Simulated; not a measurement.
# P4Ge2Zn2, r2SCAN: a self-consistent calculation at fixed positions

Program: an electronic-structure code (development build), plane waves with its own PAW datasets. The cell is a known structure type with other elements put in, then strained and with its atoms displaced. It was generated, and needn't be a real material.

## Input

Lengths are in Å, energies in eV and positions fractional. Keys for the starting density, mixing and convergence are left out.

```yaml
crystal:
  lattice:
    - [0.00915, 5.621528, 0.039432]
    - [5.679988, 0.00915, -0.021848]
    - [2.866051, 2.776568, -5.581072]
  atoms:
    - { symbol: P, position: [0.362255, 0.351665, 0.783993] }
    - { symbol: P, position: [0.609235, 0.175135, 0.23541] }
    - { symbol: P, position: [0.845549, 0.835055, 0.814315] }
    - { symbol: P, position: [0.132234, 0.600568, 0.259093] }
    - { symbol: Ge, position: [0.485251, 0.521934, 0.988045] }
    - { symbol: Ge, position: [0.266303, 0.752358, 0.478846] }
    - { symbol: Zn, position: [0.942215, 0.970014, 0.05789] }
    - { symbol: Zn, position: [0.735551, 0.257718, 0.513447] }
kpoints:
  mp_grid: { grid: [4, 4, 3], shift: [0.0, 0.5, 0.5] }
magnetization:
  spin_polarized: false
scf:
  occupations: { method: cold, width: 0.1495 }
  lower_state_search: "off"
hamiltonian:
  pseudopotentials: { kind: paw }
  xc: r2scan
basis:
  ecutwfc: 500
```

## Result

- Free energy: -18294.3941 eV per cell, -2286.7993 eV per atom (its zero depends on the PAW datasets)
- Energy extrapolated to zero smearing: -18294.3941 eV per cell
- Valence electrons: 72
- k-points at the start of the run: 24
- Spin: not polarised

Electrons near each atom are the smooth valence density's integral over a sphere (radii in Å: P 1.39, Ge 1.40, Zn 1.40). The spheres may overlap, only waves up to 11 Å⁻¹ are summed, and the values aren't ionic charges.

| Atom | Electrons |
|---|---|
| P 1 | 4.49 |
| P 2 | 4.53 |
| P 3 | 4.50 |
| P 4 | 4.60 |
| Ge 5 | 13.30 |
| Ge 6 | 12.73 |
| Zn 7 | 11.31 |
| Zn 8 | 11.20 |

Long-wave Fourier components of the smooth valence density, as the integral over the cell of the density times exp(-iG·r), in electrons:

| h k l | d, Å | Re | Im |
|---|---|---|---|
| 0 0 1 | 5.589 | 1.81 | -3.88 |
| 0 1 1 | 5.080 | 0.57 | -1.58 |
| 1 0 0 | 5.050 | -4.95 | 0.93 |
| 0 1 0 | 5.048 | -3.48 | 4.26 |
| 1 0 1 | 4.994 | -2.21 | 0.41 |
| 1 1 1 | 4.002 | -0.19 | 2.03 |
| 1 -1 0 | 3.989 | -0.04 | 2.86 |
| 1 -1 -1 | 3.271 | 37.3 | -2.36 |
| 1 1 0 | 3.261 | 35.2 | 11.5 |
| 1 1 2 | 3.247 | 36.0 | -8.41 |
| 1 -1 1 | 3.224 | 37.8 | 9.89 |
| 0 1 2 | 3.127 | -6.61 | -2.78 |
| 1 0 -1 | 3.126 | 0.69 | 7.19 |
| 0 1 -1 | 3.105 | -3.07 | 5.21 |

This state isn't known to be the ground state.
